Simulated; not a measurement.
# Rh3LaB, PBE: a self-consistent calculation at fixed positions

Program: an electronic-structure code (development build), plane waves with its own PAW datasets. The cell is strained, with displaced atoms. It was generated, and needn't be a real material.

## Input

Lengths are in Å, energies in eV and positions fractional. Keys for the starting density, mixing and convergence are left out.

```yaml
crystal:
  lattice:
    - [4.11282, -0.001082, -0.002516]
    - [-0.001082, 4.142972, 0.003289]
    - [-0.002516, 0.003289, 4.113824]
  atoms:
    - { symbol: Rh, position: [0.004487, 0.513614, 0.492537] }
    - { symbol: Rh, position: [0.492853, 0.997879, 0.504566] }
    - { symbol: Rh, position: [0.494806, 0.513622, 0.995648] }
    - { symbol: La, position: [0.977734, 0.981037, 0.994503] }
    - { symbol: B, position: [0.492584, 0.499593, 0.488405] }
kpoints:
  mp_grid: { grid: [5, 4, 5], shift: [0.5, 0.5, 0.5] }
magnetization:
  spin_polarized: false
scf:
  occupations: { method: fermi_dirac }
  lower_state_search: "off"
hamiltonian:
  pseudopotentials: { kind: paw }
  xc: pbe
basis:
  ecutwfc: 420
```

## Result

- Free energy: -25617.4416 eV per cell, -5123.4883 eV per atom (its zero depends on the PAW datasets)
- Energy extrapolated to zero smearing: -25617.3950 eV per cell
- Valence electrons: 65
- k-points at the start of the run: 50
- Spin: not polarised

Electrons near each atom are the smooth valence density's integral over a sphere (radii in Å: Rh 1.40, La 1.40, B 1.15). The spheres may overlap, only waves up to 11 Å⁻¹ are summed, and the values aren't ionic charges.

| Atom | Electrons |
|---|---|
| Rh 1 | 16.68 |
| Rh 2 | 16.66 |
| Rh 3 | 16.68 |
| La 4 | 8.57 |
| B 5 | 3.61 |

Long-wave Fourier components of the smooth valence density, as its integral over the cell times exp(-iG·r), in electrons:

| h k l | d, Å | Re | Im |
|---|---|---|---|
| 0 1 0 | 4.143 | -8.82 | 3.20 |
| 0 0 1 | 4.114 | -8.84 | 0.19 |
| 1 0 0 | 4.113 | -8.90 | -0.61 |
| 0 1 1 | 2.921 | -5.38 | 1.07 |
| 1 -1 0 | 2.920 | -5.40 | 0.45 |
| 1 1 0 | 2.918 | -5.41 | 1.09 |
| 0 1 -1 | 2.917 | -5.38 | -0.41 |
| 1 0 -1 | 2.910 | -5.37 | 1.87 |
| 1 0 1 | 2.907 | -5.40 | 0.18 |
| 1 -1 -1 | 2.383 | 27.0 | 1.36 |
| 1 1 1 | 2.380 | 26.8 | 0.03 |
| 1 1 -1 | 2.380 | 26.7 | -0.76 |
| 1 -1 1 | 2.379 | 26.8 | 2.15 |
| 0 2 0 | 2.071 | 23.0 | -1.82 |

This state isn't known to be the ground state.
